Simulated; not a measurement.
# C6Sc2Al6, PBE: a self-consistent calculation at fixed positions

Program: an electronic-structure code (development build), plane waves with its own PAW datasets. The cell is strained, with displaced atoms. It was generated, and needn't be a real material.

## Input

Lengths are in Å, energies in eV and positions fractional. Keys for the starting density, mixing and convergence are left out.

```yaml
crystal:
  lattice:
    - [3.435934, -0.036525, -0.007056]
    - [-1.749598, 2.914671, 0.006091]
    - [-0.035281, 0.014798, 16.619727]
  atoms:
    - { symbol: C, position: [0.32496, 0.678976, 0.245391] }
    - { symbol: C, position: [0.614252, 0.261574, 0.752439] }
    - { symbol: C, position: [0.297724, 0.658858, 0.584774] }
    - { symbol: C, position: [0.633795, 0.330207, 0.088351] }
    - { symbol: C, position: [0.320273, 0.684369, 0.908362] }
    - { symbol: C, position: [0.649203, 0.296171, 0.414648] }
    - { symbol: Sc, position: [0.991623, 0.01296, 0.007952] }
    - { symbol: Sc, position: [0.966429, 0.968813, 0.504763] }
    - { symbol: Al, position: [0.339281, 0.638681, 0.137076] }
    - { symbol: Al, position: [0.657393, 0.307568, 0.627725] }
    - { symbol: Al, position: [0.352422, 0.695016, 0.375471] }
    - { symbol: Al, position: [0.681765, 0.29565, 0.875749] }
    - { symbol: Al, position: [0.372239, 0.714441, 0.758968] }
    - { symbol: Al, position: [0.649028, 0.34818, 0.25904] }
kpoints:
  mp_grid: { grid: [6, 6, 1], shift: [0.5, 0.0, 0.5] }
magnetization:
  spin_polarized: false
scf:
  occupations: { method: fermi_dirac }
  lower_state_search: "off"
hamiltonian:
  pseudopotentials: { kind: paw }
  xc: pbe
basis:
  ecutwfc: 420
```

## Result

- Free energy: -9003.9842 eV per cell, -643.1417 eV per atom (its zero depends on the PAW datasets)
- Energy extrapolated to zero smearing: -9003.9766 eV per cell
- Valence electrons: 64
- k-points at the start of the run: 18
- Spin: not polarised

Electrons near each atom are the smooth valence density's integral over a sphere (radii in Å: C 1.06, Sc 1.40, Al 1.40). The spheres may overlap, only waves up to 11 Å⁻¹ are summed, and the values aren't ionic charges.

| Atom | Electrons |
|---|---|
| C 1 | 4.18 |
| C 2 | 4.18 |
| C 3 | 3.87 |
| C 4 | 3.84 |
| C 5 | 3.91 |
| C 6 | 3.88 |
| Sc 7 | 9.72 |
| Sc 8 | 9.82 |
| Al 9 | 3.05 |
| Al 10 | 2.77 |
| Al 11 | 2.86 |
| Al 12 | 3.06 |
| Al 13 | 3.26 |
| Al 14 | 2.88 |

Long-wave Fourier components of the smooth valence density, as its integral over the cell times exp(-iG·r), in electrons:

| h k l | d, Å | Re | Im |
|---|---|---|---|
| 0 0 1 | 16.620 | -0.07 | -0.26 |
| 0 0 2 | 8.310 | 14.1 | -1.04 |
| 0 0 3 | 5.540 | -1.43 | -0.34 |
| 0 0 4 | 4.155 | 12.2 | -2.59 |
| 0 0 5 | 3.324 | 0.31 | -0.71 |
| 1 -1 0 | 2.983 | 2.23 | 0.46 |
| 1 -1 -1 | 2.938 | 0.31 | 1.43 |
| 1 -1 1 | 2.934 | 0.67 | -0.41 |
| 1 0 0 | 2.927 | 2.79 | 0.30 |
| 0 1 0 | 2.896 | 5.88 | 0.24 |
| 1 0 -1 | 2.884 | -0.32 | -0.83 |
| 1 0 1 | 2.881 | -0.24 | -1.19 |
| 0 1 1 | 2.854 | 0.40 | -0.49 |
| 0 1 -1 | 2.852 | -0.58 | -2.25 |

This state isn't known to be the ground state.
